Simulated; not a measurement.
# TeClSe3Ti3, PBE: a self-consistent calculation at fixed positions

Program: an electronic-structure code (development build), plane waves with its own PAW datasets. The cell is a known structure type with other elements put in, at an estimated volume. It was generated, and needn't be a real material.

## Input

Lengths are in Å, energies in eV and positions fractional. Keys for the starting density, mixing and convergence are left out.

```yaml
crystal:
  lattice:
    - [3.85163858, 2.22374659, 3.62821049]
    - [-3.85163858, 2.22374659, 3.62821049]
    - [0.0, -4.44749319, 3.62821049]
  atoms:
    - { symbol: Te, position: [0.25, 0.25, 0.25] }
    - { symbol: Cl, position: [0.5705, 0.5705, 0.5705] }
    - { symbol: Se, position: [0.97437, 0.46562, 0.97437] }
    - { symbol: Se, position: [0.97437, 0.97437, 0.46562] }
    - { symbol: Se, position: [0.46562, 0.97437, 0.97437] }
    - { symbol: Ti, position: [0.76984, 0.19811, 0.76984], spin: 1, spin_axis: [0.0, -0.77487, 0.63213] }
    - { symbol: Ti, position: [0.76984, 0.76984, 0.19811], spin: -1, spin_axis: [0.0, -0.77487, 0.63213] }
    - { symbol: Ti, position: [0.19811, 0.76984, 0.76984], spin: 1, spin_axis: [0.0, -0.77487, 0.63213] }
kpoints:
  mp_grid: { grid: [3, 3, 3], shift: [0.0, 0.0, 0.0] }
magnetization:
  noncollinear: true
  spin_orbit: false
scf:
  occupations: { method: fermi_dirac }
hamiltonian:
  pseudopotentials: { kind: paw }
  xc: pbe
basis:
  ecutwfc: 420
```

## Result

- Free energy: -31967.4561 eV per cell, -3995.9320 eV per atom (its zero depends on the PAW datasets)
- Energy extrapolated to zero smearing: -31967.3287 eV per cell
- Valence electrons: 107
- k-points at the start of the run: 10
- Spin: spinor wavefunctions
- Total spin moment of the cell: about (0.0, -1.7, 1.4) μB

Electrons near each atom are the smooth valence density's integral over a sphere (radii in Å: Te 1.40, Cl 1.28, Se 1.40, Ti 1.40). The spheres may overlap, only waves up to 11 Å⁻¹ are summed, and the values aren't ionic charges. The spin moments are the program's own, under a smooth weight round each atom that overlaps its neighbours', so an atom can show some of a neighbour's spin and they needn't add up to the total.

| Atom | Electrons | Spin moment (x, y, z), μB |
|---|---|---|
| Te 1 | 14.24 | 0.00, 0.01, -0.01 |
| Cl 2 | 6.27 | 0.00, -0.01, 0.01 |
| Se 3 | 15.39 | 0.00, -0.01, 0.01 |
| Se 4 | 15.39 | 0.00, -0.01, 0.01 |
| Se 5 | 15.39 | 0.00, -0.01, 0.01 |
| Ti 6 | 10.98 | 0.00, -0.42, 0.34 |
| Ti 7 | 10.98 | 0.00, -0.41, 0.34 |
| Ti 8 | 10.98 | 0.00, -0.42, 0.34 |

Long-wave Fourier components of the smooth valence density, as its integral over the cell times exp(-iG·r), in electrons:

| h k l | d, Å | Re | Im |
|---|---|---|---|
| 0 0 1 | 5.688 | 14.8 | 1.11 |
| 0 1 0 | 5.688 | 14.8 | 1.11 |
| 1 0 0 | 5.688 | 14.8 | 1.11 |
| 1 1 0 | 4.217 | -11.5 | -3.21 |
| 0 1 1 | 4.217 | -11.5 | -3.21 |
| 1 0 1 | 4.217 | -11.5 | -3.21 |
| 0 1 -1 | 3.852 | -3.33 | 0.00 |
| 1 0 -1 | 3.852 | -3.33 | 0.00 |
| 1 -1 0 | 3.852 | -3.33 | 0.00 |
| 1 1 1 | 3.628 | -34.1 | 21.2 |
| 1 1 -1 | 3.189 | -36.0 | -35.0 |
| 1 -1 1 | 3.189 | -36.0 | -35.0 |
| 1 -1 -1 | 3.189 | -36.0 | 35.0 |
| 0 0 2 | 2.844 | 3.59 | 7.85 |

This state isn't known to be the ground state.
